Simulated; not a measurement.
# Lu5IrYb, r2SCAN: a self-consistent calculation at fixed positions

Program: an electronic-structure code (development build), plane waves with its own PAW datasets. The cell is a known structure type with other elements put in, at an estimated volume. It was generated, and needn't be a real material.

## Input

Lengths are in Å, energies in eV and positions fractional. Keys for the starting density, mixing and convergence are left out.

```yaml
crystal:
  lattice:
    - [4.593173, 0.0, 0.0]
    - [0.0, 4.593173, 0.0]
    - [0.0, 0.0, 7.359756]
  atoms:
    - { symbol: Lu, position: [0.5, 0.5, 0.0] }
    - { symbol: Ir, position: [0.0, 0.0, 0.5] }
    - { symbol: Lu, position: [0.5, 0.0, 0.29974] }
    - { symbol: Lu, position: [0.0, 0.5, 0.29974] }
    - { symbol: Lu, position: [0.5, 0.0, 0.70026] }
    - { symbol: Lu, position: [0.0, 0.5, 0.70026] }
    - { symbol: Yb, position: [0.0, 0.0, 0.0] }
kpoints:
  mp_grid: { grid: [4, 4, 3], shift: [0.0, 0.0, 0.5] }
magnetization:
  spin_polarized: false
scf:
  occupations: { method: fermi_dirac }
  lower_state_search: standard
hamiltonian:
  pseudopotentials: { kind: paw }
  xc: r2scan
basis:
  ecutwfc: 500
```

## Result

- Free energy: -99473.3731 eV per cell, -14210.4819 eV per atom (its zero depends on the PAW datasets)
- Energy extrapolated to zero smearing: -99473.2620 eV per cell
- Valence electrons: 166
- k-points at the start of the run: 12
- Spin: not polarised

Electrons near each atom are the smooth valence density's integral over a sphere (radii in Å: Lu 1.40, Ir 1.40, Yb 1.40). The spheres may overlap, only waves up to 11 Å⁻¹ are summed, and the values aren't ionic charges.

| Atom | Electrons |
|---|---|
| Lu 1 | 23.14 |
| Ir 2 | 16.43 |
| Lu 3 | 23.17 |
| Lu 4 | 23.17 |
| Lu 5 | 23.17 |
| Lu 6 | 23.17 |
| Yb 7 | 22.30 |

Long-wave Fourier components of the smooth valence density, as its integral over the cell times exp(-iG·r), in electrons:

| h k l | d, Å | Re | Im |
|---|---|---|---|
| 0 0 1 | 7.360 | 1.45 | 0.00 |
| 0 1 0 | 4.593 | 12.6 | 0.00 |
| 1 0 0 | 4.593 | 12.6 | 0.00 |
| 0 1 1 | 3.897 | -13.2 | 0.00 |
| 0 1 -1 | 3.897 | -13.2 | 0.00 |
| 1 0 1 | 3.897 | -13.2 | 0.00 |
| 1 0 -1 | 3.897 | -13.2 | 0.00 |
| 0 0 2 | 3.680 | -12.6 | 0.00 |
| 1 1 0 | 3.248 | -25.9 | 0.00 |
| 1 -1 0 | 3.248 | -25.9 | 0.00 |
| 1 1 1 | 2.971 | 44.4 | 0.00 |
| 1 1 -1 | 2.971 | 44.4 | 0.00 |
| 1 -1 1 | 2.971 | 44.4 | 0.00 |
| 1 -1 -1 | 2.971 | 44.4 | 0.00 |

This state isn't known to be the ground state.
